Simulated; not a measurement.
# Ba2Br2F2, a composed functional: a self-consistent calculation at fixed positions

Program: an electronic-structure code (development build), plane waves with its own PAW datasets. The cell is strained, with displaced atoms. It was generated, and needn't be a real material.

## Input

Lengths are in Å, energies in eV and positions fractional. Keys for the starting density, mixing and convergence are left out.

```yaml
crystal:
  lattice:
    - [4.549918, 0.012434, 0.000172]
    - [0.012434, 4.58269, -0.006973]
    - [0.000284, -0.01151, 7.512045]
  atoms:
    - { symbol: Ba, position: [0.222566, 0.24642, 0.185715] }
    - { symbol: Ba, position: [0.639732, 0.677155, 0.82529] }
    - { symbol: Br, position: [0.194902, 0.260965, 0.666154] }
    - { symbol: Br, position: [0.827286, 0.768373, 0.403393] }
    - { symbol: F, position: [0.727381, 0.162475, 0.97034] }
    - { symbol: F, position: [0.238313, 0.776536, 0.069586] }
kpoints:
  mp_grid: { grid: [4, 4, 3], shift: [0.0, 0.0, 0.0] }
magnetization:
  spin_polarized: false
scf:
  occupations: { method: fermi_dirac }
  lower_state_search: "off"
hamiltonian:
  pseudopotentials: { kind: paw }
  xc: { exchange: r2scan, correlation: pbesol }
basis:
  ecutwfc: 500
```

## Result

- Free energy: -19183.8037 eV per cell, -3197.3006 eV per atom (its zero depends on the PAW datasets)
- Energy extrapolated to zero smearing: -19183.8037 eV per cell
- Valence electrons: 48
- k-points at the start of the run: 26
- Spin: not polarised

Electrons near each atom are the smooth valence density's integral over a sphere (radii in Å: Ba 1.40, Br 1.40, F 0.96). The spheres may overlap, only waves up to 11 Å⁻¹ are summed, and the values aren't ionic charges.

| Atom | Electrons |
|---|---|
| Ba 1 | 7.36 |
| Ba 2 | 7.36 |
| Br 3 | 6.18 |
| Br 4 | 6.16 |
| F 5 | 6.76 |
| F 6 | 6.78 |

Long-wave Fourier components of the smooth valence density, as its integral over the cell times exp(-iG·r), in electrons:

| h k l | d, Å | Re | Im |
|---|---|---|---|
| 0 0 1 | 7.512 | 11.5 | -0.03 |
| 0 1 0 | 4.583 | 2.22 | 0.25 |
| 1 0 0 | 4.550 | 0.74 | -1.58 |
| 0 1 -1 | 3.917 | 1.83 | 1.54 |
| 0 1 1 | 3.907 | 4.07 | -3.43 |
| 1 0 1 | 3.892 | -10.1 | -4.78 |
| 1 0 -1 | 3.892 | 2.18 | 3.07 |
| 0 0 2 | 3.756 | 2.88 | -1.72 |
| 1 1 0 | 3.238 | -1.18 | -0.15 |
| 1 -1 0 | 3.220 | 2.80 | 2.58 |
| 1 1 -1 | 2.975 | 7.70 | 1.16 |
| 1 1 1 | 2.971 | 13.4 | -0.35 |
| 1 -1 1 | 2.962 | -13.3 | 3.75 |
| 1 -1 -1 | 2.957 | -7.79 | -0.14 |

This state isn't known to be the ground state.
